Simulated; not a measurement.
# Y8Pd16Sn8, a composed functional: a self-consistent calculation at fixed positions

Program: an electronic-structure code (development build), plane waves with its own PAW datasets. The cell is a crystal's, with a point defect. It was generated, and needn't be a real material.

## Input

Lengths are in Å, energies in eV and positions fractional. Keys for the starting density, mixing and convergence are left out.

```yaml
crystal:
  lattice:
    - [-6.874834, -0.118742, 0.123371]
    - [3.371102, 6.871891, 10.117904]
    - [3.617844, 7.01499, -3.550281]
  atoms:
    - { symbol: "Y", position: [0.719734, 0.367768, 0.10245] }
    - { symbol: Pd, position: [0.059884, 0.776388, 0.267939] }
    - { symbol: "Y", position: [0.769819, 0.87531, 0.634017] }
    - { symbol: "Y", position: [0.46254, 0.986209, 0.995486] }
    - { symbol: "Y", position: [0.257971, 0.148688, 0.343176] }
    - { symbol: "Y", position: [0.019707, 0.247028, 0.784241] }
    - { symbol: "Y", position: [0.515967, 0.510446, 0.48236] }
    - { symbol: "Y", position: [0.280388, 0.64499, 0.866883] }
    - { symbol: Pd, position: [0.851635, 0.186055, 0.051145] }
    - { symbol: Pd, position: [0.892613, 0.695494, 0.550718] }
    - { symbol: Pd, position: [0.378429, 0.924283, 0.305747] }
    - { symbol: Pd, position: [0.626543, 0.294858, 0.429462] }
    - { symbol: Pd, position: [0.356223, 0.429981, 0.7956] }
    - { symbol: Pd, position: [0.134832, 0.557861, 0.19983] }
    - { symbol: Pd, position: [0.651582, 0.807713, 0.916578] }
    - { symbol: Pd, position: [0.117938, 0.072328, 0.690345] }
    - { symbol: Pd, position: [0.643049, 0.555562, 0.183537] }
    - { symbol: Pd, position: [0.863985, 0.93341, 0.313713] }
    - { symbol: Pd, position: [0.642973, 0.071284, 0.691701] }
    - { symbol: Pd, position: [0.39721, 0.187476, 0.084664] }
    - { symbol: Pd, position: [0.098891, 0.306897, 0.448015] }
    - { symbol: "Y", position: [0.854681, 0.427621, 0.808847] }
    - { symbol: Pd, position: [0.38053, 0.686136, 0.569832] }
    - { symbol: Pd, position: [0.130072, 0.803229, 0.918135] }
    - { symbol: Sn, position: [0.999433, 0.007287, 0.020586] }
    - { symbol: Sn, position: [0.972297, 0.498223, 0.488657] }
    - { symbol: Sn, position: [0.537089, 0.75127, 0.28296] }
    - { symbol: Sn, position: [0.716117, 0.125959, 0.387955] }
    - { symbol: Sn, position: [0.481935, 0.247395, 0.723589] }
    - { symbol: Sn, position: [0.230715, 0.363974, 0.130073] }
    - { symbol: Sn, position: [0.784355, 0.630357, 0.894154] }
    - { symbol: Sn, position: [0.225335, 0.877276, 0.619619] }
kpoints:
  mp_grid: { grid: [3, 2, 3], shift: [0.0, 0.0, 0.5] }
magnetization:
  spin_polarized: false
scf:
  occupations: { method: fermi_dirac }
  lower_state_search: "off"
hamiltonian:
  pseudopotentials: { kind: paw }
  xc: { exchange: rpw86, correlation: pbe }
basis:
  ecutwfc: 420
```

## Result

- Free energy: -191987.7998 eV per cell, -5999.6187 eV per atom (its zero depends on the PAW datasets)
- Energy extrapolated to zero smearing: -191987.5057 eV per cell
- Valence electrons: 488
- k-points at the start of the run: 10
- Spin: not polarised

Electrons near each atom are the smooth valence density's integral over a sphere (radii in Å: Y 1.40, Pd 1.40, Sn 1.40). The spheres may overlap, only waves up to 11 Å⁻¹ are summed, and the values aren't ionic charges.

| Atom | Electrons |
|---|---|
| Y 1 | 9.01 |
| Pd 2 | 17.17 |
| Y 3 | 8.96 |
| Y 4 | 8.89 |
| Y 5 | 9.03 |
| Y 6 | 9.05 |
| Y 7 | 8.97 |
| Y 8 | 8.96 |
| Pd 9 | 17.34 |
| Pd 10 | 17.35 |
| Pd 11 | 17.37 |
| Pd 12 | 17.42 |
| Pd 13 | 17.26 |
| Pd 14 | 17.19 |
| Pd 15 | 17.27 |
| Pd 16 | 17.28 |
| Pd 17 | 17.26 |
| Pd 18 | 17.25 |
| Pd 19 | 17.27 |
| Pd 20 | 17.45 |
| Pd 21 | 17.26 |
| Y 22 | 9.22 |
| Pd 23 | 17.24 |
| Pd 24 | 17.37 |
| Sn 25 | 12.26 |
| Sn 26 | 12.29 |
| Sn 27 | 12.28 |
| Sn 28 | 12.38 |
| Sn 29 | 12.36 |
| Sn 30 | 12.36 |
| Sn 31 | 12.32 |
| Sn 32 | 12.26 |

Long-wave Fourier components of the smooth valence density, as the integral over the cell of the density times exp(-iG·r), in electrons:

| h k l | d, Å | Re | Im |
|---|---|---|---|
| 0 1 0 | 12.152 | 11.5 | 6.75 |
| 0 0 1 | 7.714 | -9.33 | -14.5 |
| 0 1 1 | 6.916 | 5.12 | 1.83 |
| 1 -1 -1 | 6.237 | 20.4 | -12.9 |
| 0 1 -1 | 6.173 | 1.17 | -9.17 |
| 1 0 -1 | 6.126 | -4.54 | 1.60 |
| 0 2 0 | 6.076 | -30.9 | -1.96 |
| 1 0 0 | 6.070 | 5.17 | -1.56 |
| 1 -1 0 | 5.885 | 1.92 | -9.16 |
| 1 -2 -1 | 5.108 | -2.44 | 7.04 |
| 0 2 1 | 5.093 | 12.3 | -6.20 |
| 1 1 0 | 5.067 | 7.53 | 18.1 |
| 1 1 -1 | 4.931 | 0.99 | -7.16 |
| 1 -2 0 | 4.759 | -14.8 | -2.13 |

This state isn't known to be the ground state.
